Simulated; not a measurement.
# Si2CaP2, a composed functional: a self-consistent calculation at fixed positions

Program: an electronic-structure code (development build), plane waves with its own PAW datasets. The cell is a known structure type with other elements put in, then strained and with its atoms displaced. It was generated, and needn't be a real material.

## Input

Lengths are in Å, energies in eV and positions fractional. Keys for the starting density, mixing and convergence are left out.

```yaml
crystal:
  lattice:
    - [0.01652, 4.199903, -0.008577]
    - [4.173924, 0.01652, -0.030124]
    - [2.132504, 2.118827, -5.146964]
  atoms:
    - { symbol: Si, position: [0.391687, 0.324579, 0.238082] }
    - { symbol: Si, position: [0.601537, 0.645888, 0.807686] }
    - { symbol: Ca, position: [0.987604, 0.011147, 0.029052] }
    - { symbol: P, position: [0.739405, 0.277431, 0.512801] }
    - { symbol: P, position: [0.240681, 0.779527, 0.46191] }
kpoints:
  mp_grid: { grid: [5, 5, 4], shift: [0.5, 0.0, 0.5] }
magnetization:
  spin_polarized: false
scf:
  occupations: { method: fermi_dirac }
  lower_state_search: "off"
hamiltonian:
  pseudopotentials: { kind: paw }
  xc: { exchange: pbe, correlation: pbe }
basis:
  ecutwfc: 420
```

## Result

- Free energy: -4598.9935 eV per cell, -919.7987 eV per atom (its zero depends on the PAW datasets)
- Energy extrapolated to zero smearing: -4598.9377 eV per cell
- Valence electrons: 28
- k-points at the start of the run: 50
- Spin: not polarised

Electrons near each atom are the smooth valence density's integral over a sphere (radii in Å: Si 1.40, Ca 1.40, P 1.39). The spheres may overlap, only waves up to 11 Å⁻¹ are summed, and the values aren't ionic charges.

| Atom | Electrons |
|---|---|
| Si 1 | 3.75 |
| Si 2 | 3.38 |
| Ca 3 | 8.52 |
| P 4 | 4.42 |
| P 5 | 4.61 |

Long-wave Fourier components of the smooth valence density, as its integral over the cell times exp(-iG·r), in electrons:

| h k l | d, Å | Re | Im |
|---|---|---|---|
| 0 0 1 | 5.127 | 1.93 | -2.17 |
| 1 0 1 | 3.892 | 3.01 | -0.46 |
| 0 1 1 | 3.885 | 3.80 | -1.66 |
| 1 0 0 | 3.881 | 3.76 | 0.43 |
| 0 1 0 | 3.846 | 4.79 | -0.62 |
| 1 1 1 | 2.972 | 3.99 | -0.87 |
| 1 -1 0 | 2.949 | 4.01 | -0.20 |
| 0 1 2 | 2.663 | 3.81 | -2.12 |
| 1 0 2 | 2.656 | 6.17 | -1.39 |
| 1 0 -1 | 2.646 | 5.80 | 1.41 |
| 0 1 -1 | 2.626 | 5.32 | 0.92 |
| 1 1 2 | 2.586 | 7.44 | -1.76 |
| 1 -1 -1 | 2.564 | 7.50 | 2.02 |
| 0 0 2 | 2.564 | 5.72 | -1.07 |

This state isn't known to be the ground state.
